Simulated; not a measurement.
# Cu2CaS2, r2SCAN: a self-consistent calculation at fixed positions

Program: an electronic-structure code (development build), plane waves with its own PAW datasets. The cell is disordered. It was generated, and needn't be a real material.

## Input

Lengths are in Å, energies in eV and positions fractional. Keys for the starting density, mixing and convergence are left out.

```yaml
crystal:
  lattice:
    - [4.302765, 0.412863, -0.170433]
    - [0.846513, 5.135127, 1.405152]
    - [0.239575, -0.078118, 4.506105]
  atoms:
    - { symbol: Cu, position: [0.19136, 0.866233, 0.643256] }
    - { symbol: Cu, position: [0.596161, 0.17618, 0.573127] }
    - { symbol: Ca, position: [0.738683, 0.742239, 0.245191] }
    - { symbol: S, position: [0.8824, 0.391163, 0.867549] }
    - { symbol: S, position: [0.338301, 0.455694, 0.071526] }
kpoints:
  mp_grid: { grid: [4, 4, 4], shift: [0.0, 0.0, 0.5] }
magnetization:
  spin_polarized: false
scf:
  occupations: { method: gaussian, width: 0.219 }
  lower_state_search: "off"
hamiltonian:
  pseudopotentials: { kind: paw }
  xc: r2scan
basis:
  ecutwfc: 500
```

## Result

- Free energy: -16895.9377 eV per cell, -3379.1875 eV per atom (its zero depends on the PAW datasets)
- Energy extrapolated to zero smearing: -16895.9121 eV per cell
- Valence electrons: 60
- k-points at the start of the run: 32
- Spin: not polarised

Electrons near each atom are the smooth valence density's integral over a sphere (radii in Å: Cu 1.40, Ca 1.40, S 1.32). The spheres may overlap, only waves up to 11 Å⁻¹ are summed, and the values aren't ionic charges.

| Atom | Electrons |
|---|---|
| Cu 1 | 18.30 |
| Cu 2 | 18.35 |
| Ca 3 | 8.41 |
| S 4 | 5.28 |
| S 5 | 5.36 |

Long-wave Fourier components of the smooth valence density, as its integral over the cell times exp(-iG·r), in electrons:

| h k l | d, Å | Re | Im |
|---|---|---|---|
| 0 1 0 | 5.062 | 11.0 | 1.11 |
| 0 0 1 | 4.362 | -18.7 | 14.4 |
| 1 0 0 | 4.197 | -7.21 | 0.36 |
| 0 1 1 | 3.825 | -13.3 | 14.5 |
| 1 1 0 | 3.700 | 10.9 | 9.10 |
| 1 0 -1 | 3.104 | -2.70 | -0.92 |
| 1 1 1 | 3.044 | -10.1 | 7.29 |
| 0 1 -1 | 2.951 | -19.0 | -7.02 |
| 1 0 1 | 2.950 | 17.6 | 1.54 |
| 1 -1 0 | 2.905 | -14.3 | -18.0 |
| 1 -1 -1 | 2.651 | 1.53 | 32.0 |
| 1 1 -1 | 2.642 | -8.96 | -24.1 |
| 0 2 0 | 2.531 | -12.3 | 4.62 |
| 0 2 1 | 2.483 | 2.38 | 2.79 |

This state isn't known to be the ground state.
